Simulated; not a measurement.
# HgSe4SnRb2S, r2SCAN: a self-consistent calculation at fixed positions

Program: an electronic-structure code (development build), plane waves with its own PAW datasets. The cell is a crystal's, with a point defect. It was generated, and needn't be a real material.

## Input

Lengths are in Å, energies in eV and positions fractional. Keys for the starting density, mixing and convergence are left out.

```yaml
crystal:
  lattice:
    - [-4.125144, 4.289444, 3.744306]
    - [4.013676, -4.189831, 3.492663]
    - [4.291162, 4.35585, -3.625551]
  atoms:
    - { symbol: Hg, position: [0.99048, 0.986019, 0.982112] }
    - { symbol: Se, position: [0.439433, 0.435856, 0.341448] }
    - { symbol: Se, position: [0.563478, 0.9071, 0.98979] }
    - { symbol: Se, position: [0.093021, 0.084891, 0.657796] }
    - { symbol: Se, position: [0.904295, 0.561552, 0.996065] }
    - { symbol: Sn, position: [0.491913, 0.496092, 0.009563] }
    - { symbol: Rb, position: [0.00365, 0.511191, 0.5036] }
    - { symbol: Rb, position: [0.495201, 0.997502, 0.503824] }
    - { symbol: S, position: [0.16601, 0.471691, 0.037953] }
kpoints:
  mp_grid: { grid: [3, 4, 3], shift: [0.5, 0.0, 0.0] }
magnetization:
  spin_polarized: false
scf:
  occupations: { method: fermi_dirac }
  lower_state_search: "off"
hamiltonian:
  pseudopotentials: { kind: paw }
  xc: r2scan
total_charge: 2
basis:
  ecutwfc: 500
```

## Result

- Free energy: -49257.6848 eV per cell, -5473.0761 eV per atom (its zero depends on the PAW datasets)
- Energy extrapolated to zero smearing: -49257.6196 eV per cell
- Valence electrons: 120
- k-points at the start of the run: 19
- Spin: not polarised

Electrons near each atom are the smooth valence density's integral over a sphere (radii in Å: Hg 1.40, Se 1.40, Sn 1.40, Rb 1.40, S 1.32). The spheres may overlap, only waves up to 11 Å⁻¹ are summed, and the values aren't ionic charges.

| Atom | Electrons |
|---|---|
| Hg 1 | 18.42 |
| Se 2 | 14.80 |
| Se 3 | 14.79 |
| Se 4 | 14.79 |
| Se 5 | 15.01 |
| Sn 6 | 12.24 |
| Rb 7 | 7.44 |
| Rb 8 | 7.43 |
| S 9 | 5.42 |

Long-wave Fourier components of the smooth valence density, as its integral over the cell times exp(-iG·r), in electrons:

| h k l | d, Å | Re | Im |
|---|---|---|---|
| 0 0 1 | 6.106 | 32.7 | 1.73 |
| 1 -1 0 | 5.868 | 26.2 | 2.92 |
| 1 0 0 | 5.624 | 5.25 | -3.55 |
| 1 0 -1 | 5.541 | 6.55 | -4.88 |
| 0 1 -1 | 5.469 | 0.02 | -5.29 |
| 0 1 0 | 5.367 | -0.73 | 1.41 |
| 1 -1 1 | 4.319 | 8.52 | 4.84 |
| 1 -1 -1 | 4.149 | 6.57 | 3.66 |
| 1 1 -1 | 3.616 | -16.6 | 4.08 |
| 1 0 1 | 3.444 | 6.32 | 33.8 |
| 0 1 -2 | 3.414 | 3.89 | 28.9 |
| 2 -1 0 | 3.398 | 7.61 | -32.1 |
| 1 0 -2 | 3.387 | 9.70 | 29.4 |
| 0 1 1 | 3.340 | 1.34 | 36.8 |

This state isn't known to be the ground state.
